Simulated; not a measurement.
# C16, PBE: a self-consistent calculation at fixed positions

Program: an electronic-structure code (development build), plane waves with its own PAW datasets. The cell is disordered. It was generated, and needn't be a real material.

## Input

Lengths are in Å, energies in eV and positions fractional. Keys for the starting density, mixing and convergence are left out.

```yaml
crystal:
  lattice:
    - [5.848584, -0.461205, 0.907282]
    - [0.683345, 7.023335, 0.898705]
    - [-0.753597, 0.001846, 6.352922]
  atoms:
    - { symbol: C, position: [0.065625, 0.750251, 0.852425] }
    - { symbol: C, position: [0.362763, 0.230501, 0.998367] }
    - { symbol: C, position: [0.290257, 0.010987, 0.635639] }
    - { symbol: C, position: [0.418567, 0.872218, 0.002431] }
    - { symbol: C, position: [0.116055, 0.317253, 0.448773] }
    - { symbol: C, position: [0.278158, 0.547188, 0.150002] }
    - { symbol: C, position: [0.722351, 0.333392, 0.158709] }
    - { symbol: C, position: [0.107068, 0.01842, 0.255242] }
    - { symbol: C, position: [0.045789, 0.690778, 0.460854] }
    - { symbol: C, position: [0.57249, 0.014588, 0.322509] }
    - { symbol: C, position: [0.692579, 0.677072, 0.247935] }
    - { symbol: C, position: [0.981897, 0.33433, 0.836024] }
    - { symbol: C, position: [0.702349, 0.396547, 0.542233] }
    - { symbol: C, position: [0.330637, 0.504885, 0.697329] }
    - { symbol: C, position: [0.679101, 0.61, 0.860778] }
    - { symbol: C, position: [0.806799, 0.018686, 0.972107] }
kpoints:
  mp_grid: { grid: [3, 3, 3], shift: [0.5, 0.5, 0.5] }
magnetization:
  spin_polarized: false
scf:
  occupations: { method: fermi_dirac }
  lower_state_search: "off"
hamiltonian:
  pseudopotentials: { kind: paw }
  xc: pbe
basis:
  ecutwfc: 420
```

## Result

- Free energy: -3924.6455 eV per cell, -245.2903 eV per atom (its zero depends on the PAW datasets)
- Energy extrapolated to zero smearing: -3924.4530 eV per cell
- Valence electrons: 64
- k-points at the start of the run: 14
- Spin: not polarised

Electrons near each atom are the smooth valence density's integral over a sphere (radii in Å: C 1.06). The spheres may overlap, only waves up to 11 Å⁻¹ are summed, and the values aren't ionic charges.

| Atom | Electrons |
|---|---|
| C 1 | 2.88 |
| C 2 | 2.87 |
| C 3 | 2.84 |
| C 4 | 2.89 |
| C 5 | 2.87 |
| C 6 | 2.85 |
| C 7 | 2.87 |
| C 8 | 2.86 |
| C 9 | 2.85 |
| C 10 | 2.85 |
| C 11 | 2.87 |
| C 12 | 2.87 |
| C 13 | 2.86 |
| C 14 | 2.87 |
| C 15 | 2.86 |
| C 16 | 2.85 |

Long-wave Fourier components of the smooth valence density, as its integral over the cell times exp(-iG·r), in electrons:

| h k l | d, Å | Re | Im |
|---|---|---|---|
| 0 1 0 | 7.063 | -3.34 | -0.43 |
| 0 0 1 | 6.352 | 5.30 | -1.89 |
| 1 0 0 | 5.929 | 0.57 | -2.62 |
| 0 1 1 | 5.014 | 2.29 | -2.43 |
| 1 1 0 | 4.618 | -0.90 | -2.85 |
| 0 1 -1 | 4.478 | 3.23 | 5.36 |
| 1 -1 0 | 4.468 | -1.45 | -2.38 |
| 1 0 1 | 4.405 | -0.36 | 4.57 |
| 1 0 -1 | 4.268 | -6.82 | -0.05 |
| 1 1 1 | 3.924 | 2.17 | 1.57 |
| 1 -1 -1 | 3.740 | 0.20 | 3.61 |
| 1 -1 1 | 3.575 | 2.29 | 3.07 |
| 1 1 -1 | 3.571 | 0.83 | 0.36 |
| 0 2 0 | 3.531 | 2.90 | 0.90 |

This state isn't known to be the ground state.
